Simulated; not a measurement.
# PbMnO3, B3LYP: a self-consistent calculation at fixed positions

Program: an electronic-structure code (development build), plane waves with its own PAW datasets. The cell is a known structure type with other elements put in, at an estimated volume. It was generated, and needn't be a real material.

## Input

Lengths are in Å, energies in eV and positions fractional. Keys for the starting density, mixing and convergence are left out.

```yaml
crystal:
  lattice:
    - [3.96573609, 0.0, 0.0]
    - [0.0, 3.96573609, 0.0]
    - [0.0, 0.0, 3.96573609]
  atoms:
    - { symbol: Pb, position: [0.0, 0.0, 0.0] }
    - { symbol: Mn, position: [0.5, 0.5, 0.5], spin: 4.5 }
    - { symbol: O, position: [0.0, 0.5, 0.5] }
    - { symbol: O, position: [0.5, 0.0, 0.5] }
    - { symbol: O, position: [0.5, 0.5, 0.0] }
kpoints:
  mp_grid: { grid: [3, 3, 3], shift: [0, 0, 0] }
magnetization:
  spin_polarized: true
scf:
  occupations: { method: fermi_dirac, width: 0.0789 }
hamiltonian:
  pseudopotentials: { kind: paw }
  xc: b3lyp
basis:
  ecutwfc: 420
```

## Result

The hybrid ran on the mesh above. Its free energy and density were then corrected to a 5×5×5 mesh, by adding the change that a BLYP run showed between the two meshes.

- Free energy: -17533.4333 eV per cell, -3506.6867 eV per atom (its zero depends on the PAW datasets)
- Valence electrons: 47
- Spin: collinear
- Total spin moment of the cell: about 3.0 μB

Electrons near each atom are the smooth valence density's integral over a sphere (radii in Å: Pb 1.40, Mn 1.40, O 0.95). The spheres may overlap, only waves up to 11 Å⁻¹ are summed, and the values aren't ionic charges. The spin moments are the program's own, from other spheres that don't overlap.

| Atom | Electrons | Spin moment, μB |
|---|---|---|
| Pb 1 | 11.71 | -0.04 |
| Mn 2 | 14.95 | 2.95 |
| O 3 | 5.66 | -0.07 |
| O 4 | 5.66 | -0.07 |
| O 5 | 5.66 | -0.09 |

Long-wave Fourier components of the smooth valence density, as its integral over the cell times exp(-iG·r), in electrons:

| h k l | d, Å | Re | Im |
|---|---|---|---|
| 0 0 1 | 3.966 | -7.44 | 0.00 |
| 0 1 0 | 3.966 | -7.42 | 0.00 |
| 1 0 0 | 3.966 | -7.42 | 0.00 |
| 0 1 1 | 2.804 | 12.3 | 0.00 |
| 0 1 -1 | 2.804 | 12.3 | 0.00 |
| 1 0 1 | 2.804 | 12.3 | 0.00 |
| 1 0 -1 | 2.804 | 12.3 | 0.00 |
| 1 1 0 | 2.804 | 12.3 | 0.00 |
| 1 -1 0 | 2.804 | 12.3 | 0.00 |
| 1 1 1 | 2.290 | 7.71 | 0.00 |
| 1 1 -1 | 2.290 | 7.71 | 0.00 |
| 1 -1 1 | 2.290 | 7.71 | 0.00 |
| 1 -1 -1 | 2.290 | 7.71 | 0.00 |
| 0 0 2 | 1.983 | 20.6 | 0.00 |

This state isn't known to be the ground state.
